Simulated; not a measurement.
# Br8Sn2, r2SCAN: a self-consistent calculation at fixed positions

Program: an electronic-structure code (development build), plane waves with its own PAW datasets. The cell is a known structure type with other elements put in, at an estimated volume. It was generated, and needn't be a real material.

## Input

Lengths are in Å, energies in eV and positions fractional. Keys for the starting density, mixing and convergence are left out.

```yaml
crystal:
  lattice:
    - [0.0, 7.355694, 0.0]
    - [6.458896, -3.677847, 0.0]
    - [-0.596088, 3.677847, -6.619712]
  atoms:
    - { symbol: Br, position: [0.1871, 0.2105, 0.8363] }
    - { symbol: Br, position: [0.8129, 0.7895, 0.1637] }
    - { symbol: Br, position: [0.2871, 0.7597, 0.1855] }
    - { symbol: Br, position: [0.7129, 0.2403, 0.8145] }
    - { symbol: Br, position: [0.2792, 0.7443, 0.6983] }
    - { symbol: Br, position: [0.2332, 0.2557, 0.3017] }
    - { symbol: Br, position: [0.7208, 0.2557, 0.3017] }
    - { symbol: Br, position: [0.7668, 0.7443, 0.6983] }
    - { symbol: Sn, position: [0.27974, 0.0, 0.0] }
    - { symbol: Sn, position: [0.72026, 0.0, 0.0] }
kpoints:
  mp_grid: { grid: [3, 3, 3], shift: [0.0, 0.5, 0.0] }
magnetization:
  spin_polarized: false
scf:
  occupations: { method: gaussian, width: 0.0961 }
  lower_state_search: "off"
hamiltonian:
  pseudopotentials: { kind: paw }
  xc: r2scan
basis:
  ecutwfc: 500
```

## Result

- Free energy: -34426.2694 eV per cell, -3442.6269 eV per atom (its zero depends on the PAW datasets)
- Energy extrapolated to zero smearing: -34426.2694 eV per cell
- Valence electrons: 84
- k-points at the start of the run: 10
- Spin: not polarised

Electrons near each atom are the smooth valence density's integral over a sphere (radii in Å: Br 1.40, Sn 1.40). The spheres may overlap, only waves up to 11 Å⁻¹ are summed, and the values aren't ionic charges.

| Atom | Electrons |
|---|---|
| Br 1 | 6.10 |
| Br 2 | 6.10 |
| Br 3 | 6.09 |
| Br 4 | 6.09 |
| Br 5 | 6.09 |
| Br 6 | 6.09 |
| Br 7 | 6.09 |
| Br 8 | 6.09 |
| Sn 9 | 12.19 |
| Sn 10 | 12.19 |

Long-wave Fourier components of the smooth valence density, as its integral over the cell times exp(-iG·r), in electrons:

| h k l | d, Å | Re | Im |
|---|---|---|---|
| 0 0 1 | 6.620 | 27.1 | 0.00 |
| 0 1 0 | 6.433 | 26.6 | 0.00 |
| 1 0 0 | 5.854 | -3.44 | 0.00 |
| 1 -1 1 | 5.854 | -3.44 | 0.00 |
| 1 0 1 | 5.654 | -3.80 | 0.00 |
| 1 -1 0 | 5.654 | -3.80 | 0.00 |
| 0 1 -1 | 4.835 | 24.8 | 0.00 |
| 0 1 1 | 4.420 | 20.0 | 0.00 |
| 1 0 -1 | 3.708 | -1.60 | 0.00 |
| 1 -1 2 | 3.708 | -1.60 | 0.00 |
| 2 -1 1 | 3.678 | -17.0 | 0.00 |
| 1 1 0 | 3.642 | -2.33 | 0.00 |
| 1 -2 1 | 3.642 | -2.33 | 0.00 |
| 1 0 2 | 3.557 | -2.20 | 0.00 |

This state isn't known to be the ground state.
